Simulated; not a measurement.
# Th2Mg4, a composed functional: a self-consistent calculation at fixed positions

Program: an electronic-structure code (development build), plane waves with its own PAW datasets. The cell is disordered. It was generated, and needn't be a real material.

## Input

Lengths are in Å, energies in eV and positions fractional. Keys for the starting density, mixing and convergence are left out.

```yaml
crystal:
  lattice:
    - [4.714726, -0.00156, -0.819546]
    - [-0.726525, 6.09938, 1.117906]
    - [2.743749, -1.27936, 5.199901]
  atoms:
    - { symbol: Th, position: [0.08383, 0.967002, 0.22899] }
    - { symbol: Th, position: [0.77873, 0.64699, 0.81438] }
    - { symbol: Mg, position: [0.412783, 0.406505, 0.394622] }
    - { symbol: Mg, position: [0.005472, 0.453099, 0.176267] }
    - { symbol: Mg, position: [0.430909, 0.840937, 0.542909] }
    - { symbol: Mg, position: [0.128232, 0.180797, 0.775477] }
kpoints:
  mp_grid: { grid: [4, 3, 3], shift: [0.0, 0.0, 0.5] }
magnetization:
  spin_polarized: false
scf:
  occupations: { method: gaussian, width: 0.0799 }
  lower_state_search: "off"
hamiltonian:
  pseudopotentials: { kind: paw }
  xc:
    exchange: { pbe: { weight: 1.0, kappa: 0.836, mu: 0.1767 } }
    correlation: pbesol
basis:
  ecutwfc: 420
```

## Result

- Free energy: -34010.6991 eV per cell, -5668.4498 eV per atom (its zero depends on the PAW datasets)
- Energy extrapolated to zero smearing: -34010.6920 eV per cell
- Valence electrons: 64
- k-points at the start of the run: 19
- Spin: not polarised

Electrons near each atom are the smooth valence density's integral over a sphere (radii in Å: Th 1.40, Mg 1.40). The spheres may overlap, only waves up to 11 Å⁻¹ are summed, and the values aren't ionic charges.

| Atom | Electrons |
|---|---|
| Th 1 | 8.54 |
| Th 2 | 8.48 |
| Mg 3 | 9.04 |
| Mg 4 | 9.11 |
| Mg 5 | 9.11 |
| Mg 6 | 9.02 |

Long-wave Fourier components of the smooth valence density, as its integral over the cell times exp(-iG·r), in electrons:

| h k l | d, Å | Re | Im |
|---|---|---|---|
| 0 1 0 | 6.163 | -4.05 | 0.80 |
| 0 0 1 | 5.725 | -5.69 | -2.91 |
| 1 0 0 | 4.530 | 6.80 | -10.8 |
| 0 1 -1 | 4.340 | 0.38 | -8.82 |
| 1 0 1 | 4.195 | 13.2 | 3.82 |
| 0 1 1 | 4.063 | -5.20 | 3.03 |
| 1 -1 0 | 3.879 | 9.41 | 0.90 |
| 1 -1 1 | 3.757 | -1.43 | 2.32 |
| 1 1 0 | 3.458 | -7.61 | -13.2 |
| 1 1 1 | 3.236 | 5.45 | -6.97 |
| 1 0 -1 | 3.136 | 18.2 | 8.53 |
| 0 2 0 | 3.082 | 3.51 | 9.39 |
| 0 0 2 | 2.862 | -8.51 | 1.29 |
| 1 -1 -1 | 2.850 | 0.82 | -9.33 |

This state isn't known to be the ground state.
